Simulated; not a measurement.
# TiK2F6, a composed functional: a self-consistent calculation at fixed positions

Program: an electronic-structure code (development build), plane waves with its own PAW datasets. The cell is a known structure type with other elements put in, at an estimated volume. It was generated, and needn't be a real material.

## Input

Lengths are in Å, energies in eV and positions fractional. Keys for the starting density, mixing and convergence are left out.

```yaml
crystal:
  lattice:
    - [6.041961, 0.0, 0.0]
    - [-3.020981, 5.232496, 0.0]
    - [0.0, 0.0, 4.866244]
  atoms:
    - { symbol: Ti, position: [0.0, 0.0, 0.0] }
    - { symbol: K, position: [0.6667, 0.3333, 0.3072] }
    - { symbol: K, position: [0.3333, 0.6667, 0.6928] }
    - { symbol: F, position: [0.144, 0.856, 0.2083] }
    - { symbol: F, position: [0.144, 0.288, 0.2083] }
    - { symbol: F, position: [0.712, 0.856, 0.2083] }
    - { symbol: F, position: [0.856, 0.144, 0.7917] }
    - { symbol: F, position: [0.288, 0.144, 0.7917] }
    - { symbol: F, position: [0.856, 0.712, 0.7917] }
kpoints:
  mp_grid: { grid: [4, 4, 4], shift: [0.0, 0.0, 0.0] }
magnetization:
  spin_polarized: false
scf:
  occupations: { method: gaussian, width: 0.01 }
  lower_state_search: "off"
hamiltonian:
  pseudopotentials: { kind: paw }
  xc: { exchange: rpw86, correlation: none }
basis:
  ecutwfc: 420
```

## Result

- Free energy: -10418.1989 eV per cell, -1157.5777 eV per atom (its zero depends on the PAW datasets)
- Energy extrapolated to zero smearing: -10418.1989 eV per cell
- Valence electrons: 72
- k-points at the start of the run: 24
- Spin: not polarised

Electrons near each atom are the smooth valence density's integral over a sphere (radii in Å: Ti 1.40, K 1.40, F 0.96). The spheres may overlap, only waves up to 11 Å⁻¹ are summed, and the values aren't ionic charges.

| Atom | Electrons |
|---|---|
| Ti 1 | 13.19 |
| K 2 | 7.77 |
| K 3 | 7.77 |
| F 4 | 6.73 |
| F 5 | 6.73 |
| F 6 | 6.73 |
| F 7 | 6.73 |
| F 8 | 6.73 |
| F 9 | 6.73 |

Long-wave Fourier components of the smooth valence density, as its integral over the cell times exp(-iG·r), in electrons:

| h k l | d, Å | Re | Im |
|---|---|---|---|
| 0 1 0 | 5.232 | 15.6 | 0.00 |
| 1 0 0 | 5.232 | 15.6 | 0.00 |
| 1 -1 0 | 5.232 | 15.6 | 0.00 |
| 0 0 1 | 4.866 | 14.5 | 0.00 |
| 0 1 1 | 3.563 | 10.6 | 0.00 |
| 0 1 -1 | 3.563 | 15.4 | 0.00 |
| 1 0 1 | 3.563 | 15.4 | 0.00 |
| 1 0 -1 | 3.563 | 10.6 | 0.00 |
| 1 -1 1 | 3.563 | 10.6 | 0.00 |
| 1 -1 -1 | 3.563 | 15.4 | 0.00 |
| 1 1 0 | 3.021 | 8.16 | 0.00 |
| 1 -2 0 | 3.021 | 8.16 | 0.00 |
| 2 -1 0 | 3.021 | 8.16 | 0.00 |
| 0 2 0 | 2.616 | -11.9 | 0.00 |

This state isn't known to be the ground state.
